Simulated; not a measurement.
# NiSnTh, PBE: a self-consistent calculation at fixed positions

Program: an electronic-structure code (development build), plane waves with its own PAW datasets. The cell matches entry 1523357 of the Crystallography Open Database, at 1.048 times its volume per atom.

## Input

Lengths are in Å, energies in eV and positions fractional. Keys for the starting density, mixing and convergence are left out.

```yaml
crystal:
  lattice:
    - [0.0, 3.323225, 3.323225]
    - [3.323225, 0.0, 3.323225]
    - [3.323225, 3.323225, 0.0]
  atoms:
    - { symbol: Ni, position: [0.0, 0.0, 0.0] }
    - { symbol: Sn, position: [0.25, 0.25, 0.25] }
    - { symbol: Th, position: [0.75, 0.75, 0.75] }
kpoints:
  mp_grid: { grid: [5, 5, 5], shift: [0.0, 0.0, 0.0] }
magnetization:
  spin_polarized: false
scf:
  occupations: { method: fermi_dirac }
  lower_state_search: "off"
hamiltonian:
  pseudopotentials: { kind: paw }
  xc: pbe
basis:
  ecutwfc: 420
```

## Result

- Free energy: -25099.6334 eV per cell, -8366.5445 eV per atom (its zero depends on the PAW datasets)
- Energy extrapolated to zero smearing: -25099.6242 eV per cell
- Valence electrons: 44
- k-points at the start of the run: 10
- Spin: not polarised

Electrons near each atom are the smooth valence density's integral over a sphere (radii in Å: Ni 1.38, Sn 1.40, Th 1.40). The spheres may overlap, only waves up to 11 Å⁻¹ are summed, and the values aren't ionic charges.

| Atom | Electrons |
|---|---|
| Ni 1 | 17.67 |
| Sn 2 | 12.32 |
| Th 3 | 8.51 |

Long-wave Fourier components of the smooth valence density, as the integral over the cell of the density times exp(-iG·r), in electrons:

| h k l | d, Å | Re | Im |
|---|---|---|---|
| 0 0 1 | 3.837 | 15.1 | -4.09 |
| 0 1 0 | 3.837 | 15.1 | -4.09 |
| 1 0 0 | 3.837 | 15.1 | -4.09 |
| 1 1 1 | 3.837 | 15.1 | 4.09 |
| 0 1 1 | 3.323 | 0.82 | 0.00 |
| 1 0 1 | 3.323 | 0.82 | 0.00 |
| 1 1 0 | 3.323 | 0.82 | 0.00 |
| 0 1 -1 | 2.350 | 20.1 | 0.00 |
| 1 0 -1 | 2.350 | 20.1 | 0.00 |
| 1 1 2 | 2.350 | 20.1 | 0.00 |
| 1 2 1 | 2.350 | 20.1 | 0.00 |
| 1 -1 0 | 2.350 | 20.1 | 0.00 |
| 2 1 1 | 2.350 | 20.1 | 0.00 |
| 0 1 2 | 2.004 | 10.4 | 4.14 |

This state isn't known to be the ground state. Spin polarisation was switched off, and a magnetic state may lie much lower.
